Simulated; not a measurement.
# La6Pd6Ge6, PBE: a self-consistent calculation at fixed positions

Program: an electronic-structure code (development build), plane waves with its own PAW datasets. The cell is a slab in vacuum. It was generated, and needn't be a real material.

## Input

Lengths are in Å, energies in eV and positions fractional. Keys for the starting density, mixing and convergence are left out.

```yaml
crystal:
  lattice:
    - [8.153039, 0.0, 0.0]
    - [-0.048651, -4.428296, 0.0]
    - [0.0, 0.0, 20.299122]
  atoms:
    - { symbol: La, position: [0.018413, 0.787242, 0.088726] }
    - { symbol: La, position: [0.009203, 0.233384, 0.272234] }
    - { symbol: La, position: [0.986796, 0.721428, 0.488164] }
    - { symbol: La, position: [0.509734, 0.719736, 0.088485] }
    - { symbol: La, position: [0.503046, 0.284716, 0.284063] }
    - { symbol: La, position: [0.492832, 0.733094, 0.476516] }
    - { symbol: Pd, position: [0.255584, 0.196158, 0.152633] }
    - { symbol: Pd, position: [0.250291, 0.750074, 0.343761] }
    - { symbol: Pd, position: [0.253646, 0.240285, 0.534323] }
    - { symbol: Pd, position: [0.760791, 0.228169, 0.030317] }
    - { symbol: Pd, position: [0.742226, 0.73009, 0.22251] }
    - { symbol: Pd, position: [0.74725, 0.228473, 0.409518] }
    - { symbol: Ge, position: [0.77069, 0.231781, 0.159153] }
    - { symbol: Ge, position: [0.764871, 0.728792, 0.34535] }
    - { symbol: Ge, position: [0.74521, 0.24043, 0.529162] }
    - { symbol: Ge, position: [0.274493, 0.2051, 0.029051] }
    - { symbol: Ge, position: [0.269753, 0.74992, 0.215154] }
    - { symbol: Ge, position: [0.262611, 0.232073, 0.405849] }
kpoints:
  mp_grid: { grid: [3, 4, 1], shift: [0.0, 0.0, 0.0] }
magnetization:
  spin_polarized: false
scf:
  occupations: { method: fermi_dirac }
  lower_state_search: "off"
hamiltonian:
  pseudopotentials: { kind: paw }
  xc: pbe
basis:
  ecutwfc: 420
```

## Result

- Free energy: -105117.5644 eV per cell, -5839.8647 eV per atom (its zero depends on the PAW datasets)
- Energy extrapolated to zero smearing: -105117.2387 eV per cell
- Valence electrons: 258
- k-points at the start of the run: 7
- Spin: not polarised

Electrons near each atom are the smooth valence density's integral over a sphere (radii in Å: La 1.40, Pd 1.40, Ge 1.40). The spheres may overlap, only waves up to 11 Å⁻¹ are summed, and the values aren't ionic charges.

| Atom | Electrons |
|---|---|
| La 1 | 8.19 |
| La 2 | 8.19 |
| La 3 | 8.14 |
| La 4 | 8.17 |
| La 5 | 8.21 |
| La 6 | 8.18 |
| Pd 7 | 17.44 |
| Pd 8 | 17.35 |
| Pd 9 | 17.17 |
| Pd 10 | 17.15 |
| Pd 11 | 17.41 |
| Pd 12 | 17.37 |
| Ge 13 | 13.03 |
| Ge 14 | 13.03 |
| Ge 15 | 12.92 |
| Ge 16 | 12.82 |
| Ge 17 | 13.13 |
| Ge 18 | 12.99 |

Long-wave Fourier components of the smooth valence density, as the integral over the cell of the density times exp(-iG·r), in electrons:

| h k l | d, Å | Re | Im |
|---|---|---|---|
| 0 0 1 | 20.299 | -27.2 | -135 |
| 0 0 2 | 10.150 | 27.2 | -13.2 |
| 1 0 0 | 8.152 | -3.27 | -0.43 |
| 1 0 1 | 7.565 | 1.97 | 4.10 |
| 1 0 -1 | 7.565 | 0.06 | 0.63 |
| 0 0 3 | 6.766 | -19.8 | -23.7 |
| 1 0 2 | 6.356 | -5.32 | -0.99 |
| 1 0 -2 | 6.356 | 3.38 | 2.86 |
| 1 0 3 | 5.207 | 0.80 | 4.63 |
| 1 0 -3 | 5.207 | -2.89 | 1.77 |
| 0 0 4 | 5.075 | 15.8 | -14.0 |
| 0 1 0 | 4.428 | 10.6 | -38.3 |
| 0 1 1 | 4.327 | 15.2 | -4.85 |
| 0 1 -1 | 4.327 | -0.87 | 2.52 |

This state isn't known to be the ground state.
